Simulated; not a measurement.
# Rh5B4La2, r2SCAN with spin-orbit coupling: a self-consistent calculation at fixed positions

Program: an electronic-structure code (development build), plane waves with its own PAW datasets. The cell is strained, with displaced atoms. It was generated, and needn't be a real material.

## Input

Lengths are in Å, energies in eV and positions fractional. Keys for the starting density, mixing and convergence are left out.

```yaml
crystal:
  lattice:
    - [-5.509453, -0.008888, -0.001412]
    - [2.756178, 0.008934, 5.682457]
    - [2.762756, 4.990476, 0.00465]
  atoms:
    - { symbol: Rh, position: [0.226241, 0.512062, 0.49693] }
    - { symbol: Rh, position: [0.763004, 0.50592, 0.51973] }
    - { symbol: B, position: [0.451526, 0.260365, 0.657957] }
    - { symbol: B, position: [0.802268, 0.274341, 0.323563] }
    - { symbol: B, position: [0.554273, 0.751282, 0.340976] }
    - { symbol: B, position: [0.18652, 0.728836, 0.662565] }
    - { symbol: La, position: [0.123354, 0.291811, 0.990402] }
    - { symbol: La, position: [0.856141, 0.731271, 0.011552] }
    - { symbol: Rh, position: [0.007787, 0.993782, 0.514506] }
    - { symbol: Rh, position: [0.493179, 0.980077, 0.503229] }
    - { symbol: Rh, position: [0.471694, 0.004471, 0.993757] }
kpoints:
  mp_grid: { grid: [4, 3, 4], shift: [0.5, 0.0, 0.0] }
magnetization:
  noncollinear: true
  spin_orbit: true
scf:
  occupations: { method: fermi_dirac, width: 0.02 }
hamiltonian:
  pseudopotentials: { kind: paw_fr }
  xc: r2scan
basis:
  ecutwfc: 500
```

## Result

- Free energy: -45176.8735 eV per cell, -4106.9885 eV per atom (its zero depends on the PAW datasets)
- Energy extrapolated to zero smearing: -45176.8716 eV per cell
- Valence electrons: 119
- k-points at the start of the run: 24
- Spin: spinor wavefunctions, with every site's spin moment under 0.01 μB

Electrons near each atom are the smooth valence density's integral over a sphere (radii in Å: Rh 1.40, B 1.15, La 1.40). The spheres may overlap, only waves up to 11 Å⁻¹ are summed, and the values aren't ionic charges.

| Atom | Electrons |
|---|---|
| Rh 1 | 16.96 |
| Rh 2 | 16.94 |
| B 3 | 2.96 |
| B 4 | 2.97 |
| B 5 | 3.06 |
| B 6 | 3.39 |
| La 7 | 8.27 |
| La 8 | 8.29 |
| Rh 9 | 16.72 |
| Rh 10 | 16.64 |
| Rh 11 | 16.51 |

Long-wave Fourier components of the smooth valence density, as its integral over the cell times exp(-iG·r), in electrons:

| h k l | d, Å | Re | Im |
|---|---|---|---|
| 0 1 0 | 5.682 | 11.0 | 3.94 |
| 0 0 1 | 4.986 | -32.6 | 3.45 |
| 1 -1 -1 | 4.446 | -6.08 | -1.74 |
| 1 0 -1 | 4.442 | -9.69 | -1.12 |
| 1 0 0 | 4.435 | -3.94 | -2.88 |
| 1 -1 0 | 4.434 | -11.8 | -2.27 |
| 0 1 1 | 3.751 | 11.3 | -3.36 |
| 0 1 -1 | 3.745 | 10.3 | -4.29 |
| 1 -2 -1 | 2.982 | -17.0 | -5.51 |
| 1 1 -1 | 2.979 | -14.5 | -0.17 |
| 1 1 0 | 2.978 | -17.6 | -3.27 |
| 1 -2 0 | 2.977 | -11.4 | -2.47 |
| 0 2 0 | 2.841 | 38.9 | 1.69 |
| 1 -1 -2 | 2.766 | -1.85 | 0.71 |

This state isn't known to be the ground state.
